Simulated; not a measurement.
# C6Sc2Al6, BLYP: a self-consistent calculation at fixed positions

Program: an electronic-structure code (development build), plane waves with its own PAW datasets. The cell is a known structure type with other elements put in, at an estimated volume, with no exact symmetry. It was generated, and needn't be a real material.

## Input

Lengths are in Å, energies in eV and positions fractional. Keys for the starting density, mixing and convergence are left out.

```yaml
crystal:
  lattice:
    - [3.31354143, -0.00192317, -0.00286986]
    - [-1.65843637, 2.86703536, 0.00238163]
    - [-0.01435131, 0.00546584, 16.56006907]
  atoms:
    - { symbol: C, position: [0.320534, 0.655039, 0.24974] }
    - { symbol: C, position: [0.646494, 0.342739, 0.74816] }
    - { symbol: C, position: [0.311782, 0.652089, 0.58881] }
    - { symbol: C, position: [0.653689, 0.331594, 0.08856] }
    - { symbol: C, position: [0.358926, 0.68733, 0.915152] }
    - { symbol: C, position: [0.661173, 0.365667, 0.415493] }
    - { symbol: Sc, position: [0.041959, 0.021655, 0.99665] }
    - { symbol: Sc, position: [0.989429, 0.963298, 0.495998] }
    - { symbol: Al, position: [0.372237, 0.696685, 0.130641] }
    - { symbol: Al, position: [0.65268, 0.34989, 0.632528] }
    - { symbol: Al, position: [0.297259, 0.638339, 0.375888] }
    - { symbol: Al, position: [0.654467, 0.354555, 0.876486] }
    - { symbol: Al, position: [0.329926, 0.651065, 0.753544] }
    - { symbol: Al, position: [0.667816, 0.336683, 0.247348] }
kpoints:
  mp_grid: { grid: [6, 6, 1], shift: [0.0, 0.0, 0.0] }
magnetization:
  spin_polarized: false
scf:
  occupations: { method: gaussian, width: 0.156 }
  lower_state_search: "off"
hamiltonian:
  pseudopotentials: { kind: paw }
  xc: blyp
basis:
  ecutwfc: 420
```

## Result

- Free energy: -9042.6040 eV per cell, -645.9003 eV per atom (its zero depends on the PAW datasets)
- Energy extrapolated to zero smearing: -9042.5995 eV per cell
- Valence electrons: 64
- k-points at the start of the run: 20
- Spin: not polarised

Electrons near each atom are the smooth valence density's integral over a sphere (radii in Å: C 1.06, Sc 1.40, Al 1.40). The spheres may overlap, only waves up to 11 Å⁻¹ are summed, and the values aren't ionic charges.

| Atom | Electrons |
|---|---|
| C 1 | 4.25 |
| C 2 | 4.27 |
| C 3 | 3.93 |
| C 4 | 3.96 |
| C 5 | 4.03 |
| C 6 | 4.04 |
| Sc 7 | 9.91 |
| Sc 8 | 9.92 |
| Al 9 | 3.06 |
| Al 10 | 3.06 |
| Al 11 | 3.00 |
| Al 12 | 3.01 |
| Al 13 | 3.15 |
| Al 14 | 3.14 |

Long-wave Fourier components of the smooth valence density, as its integral over the cell times exp(-iG·r), in electrons:

| h k l | d, Å | Re | Im |
|---|---|---|---|
| 0 0 1 | 16.560 | 0.09 | -0.02 |
| 0 0 2 | 8.280 | 14.3 | 0.62 |
| 0 0 3 | 5.520 | -0.05 | -0.14 |
| 0 0 4 | 4.140 | 12.6 | 2.44 |
| 0 0 5 | 3.312 | -0.02 | -0.21 |
| 1 -1 0 | 2.870 | 4.71 | -2.43 |
| 1 0 0 | 2.867 | 2.86 | -1.55 |
| 0 1 0 | 2.866 | 2.58 | 0.88 |
| 1 -1 -1 | 2.829 | -0.47 | 0.33 |
| 1 -1 1 | 2.827 | 0.21 | 0.72 |
| 1 0 -1 | 2.826 | -0.71 | -1.34 |
| 1 0 1 | 2.825 | -1.17 | -2.15 |
| 0 1 1 | 2.824 | 1.25 | -2.01 |
| 0 1 -1 | 2.824 | 0.71 | -2.27 |

This state isn't known to be the ground state.
